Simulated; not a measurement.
# OF2, PBE: a self-consistent calculation at fixed positions

Program: an electronic-structure code (development build), plane waves with its own PAW datasets. The system is an isolated atom, molecule or cluster in a periodic box.

## Input

Lengths are in Å, energies in eV and positions fractional. Keys for the starting density, mixing and convergence are left out.

```yaml
crystal:
  lattice:
    - [10.28184, 0.0, 0.0]
    - [0.0, 9.613555, 0.0]
    - [0.0, 0.0, 10.541582]
  atoms:
    - { symbol: O, position: [0.550256619, 0.473103944, 0.466820517] }
    - { symbol: F, position: [0.557646209, 0.526896056, 0.568545698] }
    - { symbol: F, position: [0.442353791, 0.49653172, 0.431454302] }
kpoints:
  mp_grid: { grid: [1, 1, 1], shift: [0.0, 0.0, 0.0] }
magnetization:
  spin_polarized: false
scf:
  occupations: { method: fermi_dirac }
  lower_state_search: "off"
hamiltonian:
  pseudopotentials: { kind: paw }
  xc: pbe
basis:
  ecutwfc: 420
```

## Result

- Free energy: -2173.4506 eV per cell, -724.4835 eV per atom (its zero depends on the PAW datasets)
- Energy extrapolated to zero smearing: -2173.4506 eV per cell
- Valence electrons: 20
- k-points at the start of the run: 1
- Spin: not polarised

Electrons near each atom are the smooth valence density's integral over a sphere (radii in Å: O 0.95, F 0.96). The spheres may overlap, only waves up to 11 Å⁻¹ are summed, and the values aren't ionic charges.

| Atom | Electrons |
|---|---|
| O 1 | 6.86 |
| F 2 | 7.19 |
| F 3 | 7.20 |

Long-wave Fourier components of the smooth valence density, as its integral over the cell times exp(-iG·r), in electrons:

| h k l | d, Å | Re | Im |
|---|---|---|---|
| 0 0 1 | 10.542 | -18.1 | -1.21 |
| 1 0 0 | 10.282 | -18.3 | 1.81 |
| 0 1 0 | 9.614 | -19.2 | 0.02 |
| 1 0 1 | 7.361 | 14.9 | -0.61 |
| 1 0 -1 | 7.361 | 18.1 | -2.82 |
| 0 1 1 | 7.103 | 16.6 | 1.23 |
| 0 1 -1 | 7.103 | 18.1 | -1.14 |
| 1 1 0 | 7.022 | 17.4 | -1.69 |
| 1 -1 0 | 7.022 | 17.7 | -1.67 |
| 1 1 1 | 5.844 | -13.5 | 0.26 |
| 1 1 -1 | 5.844 | -18.0 | 2.84 |
| 1 -1 1 | 5.844 | -15.1 | 0.76 |
| 1 -1 -1 | 5.844 | -16.9 | 2.53 |
| 0 0 2 | 5.271 | 13.1 | 2.16 |

This state isn't known to be the ground state.
